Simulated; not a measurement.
# Cu4S8Ge2, PBE: a self-consistent calculation at fixed positions

Program: an electronic-structure code (development build), plane waves with its own PAW datasets. The cell is disordered. It was generated, and needn't be a real material.

## Input

Lengths are in Å, energies in eV and positions fractional. Keys for the starting density, mixing and convergence are left out.

```yaml
crystal:
  lattice:
    - [5.912997, 0.303394, 0.266344]
    - [0.57595, 6.973487, -1.206859]
    - [-1.38988, -0.090346, 7.162795]
  atoms:
    - { symbol: Cu, position: [0.461897, 0.225896, 0.087077] }
    - { symbol: Cu, position: [0.060579, 0.528895, 0.049023] }
    - { symbol: Cu, position: [0.213086, 0.875999, 0.498985] }
    - { symbol: Cu, position: [0.288126, 0.836553, 0.939785] }
    - { symbol: S, position: [0.012936, 0.156509, 0.837158] }
    - { symbol: Ge, position: [0.958898, 0.218769, 0.217401] }
    - { symbol: Ge, position: [0.688561, 0.964662, 0.372863] }
    - { symbol: S, position: [0.600832, 0.032193, 0.736465] }
    - { symbol: S, position: [0.295685, 0.316039, 0.656593] }
    - { symbol: S, position: [0.619442, 0.534848, 0.837569] }
    - { symbol: S, position: [0.844826, 0.348134, 0.567033] }
    - { symbol: S, position: [0.500806, 0.624118, 0.224117] }
    - { symbol: S, position: [0.814687, 0.882885, 0.019147] }
    - { symbol: S, position: [0.89905, 0.719774, 0.674976] }
kpoints:
  mp_grid: { grid: [3, 3, 3], shift: [0.5, 0.0, 0.5] }
magnetization:
  spin_polarized: false
scf:
  occupations: { method: fermi_dirac }
  lower_state_search: "off"
hamiltonian:
  pseudopotentials: { kind: paw }
  xc: pbe
basis:
  ecutwfc: 420
```

## Result

- Free energy: -42296.7571 eV per cell, -3021.1969 eV per atom (its zero depends on the PAW datasets)
- Energy extrapolated to zero smearing: -42296.6181 eV per cell
- Valence electrons: 152
- k-points at the start of the run: 14
- Spin: not polarised

Electrons near each atom are the smooth valence density's integral over a sphere (radii in Å: Cu 1.40, S 1.32, Ge 1.40). The spheres may overlap, only waves up to 11 Å⁻¹ are summed, and the values aren't ionic charges.

| Atom | Electrons |
|---|---|
| Cu 1 | 18.01 |
| Cu 2 | 17.98 |
| Cu 3 | 17.91 |
| Cu 4 | 17.97 |
| S 5 | 5.00 |
| Ge 6 | 12.46 |
| Ge 7 | 12.47 |
| S 8 | 5.04 |
| S 9 | 4.95 |
| S 10 | 4.95 |
| S 11 | 5.04 |
| S 12 | 4.98 |
| S 13 | 5.10 |
| S 14 | 5.01 |

Long-wave Fourier components of the smooth valence density, as its integral over the cell times exp(-iG·r), in electrons:

| h k l | d, Å | Re | Im |
|---|---|---|---|
| 0 0 1 | 7.101 | 25.8 | -10.8 |
| 0 1 0 | 6.931 | 19.0 | 2.81 |
| 1 0 0 | 5.835 | 5.98 | -17.8 |
| 0 1 -1 | 5.476 | -5.30 | -6.92 |
| 1 0 -1 | 4.815 | -10.7 | -11.2 |
| 1 1 0 | 4.696 | 2.44 | 1.40 |
| 0 1 1 | 4.567 | -34.9 | -9.82 |
| 1 1 -1 | 4.394 | -22.0 | 5.88 |
| 1 -1 0 | 4.263 | -31.0 | -5.72 |
| 1 0 1 | 4.253 | 5.70 | -13.1 |
| 1 -1 1 | 3.685 | 3.66 | -1.69 |
| 1 -1 -1 | 3.625 | -26.2 | -4.54 |
| 1 1 1 | 3.568 | -3.84 | 16.1 |
| 0 0 2 | 3.550 | 29.7 | -10.3 |

This state isn't known to be the ground state.
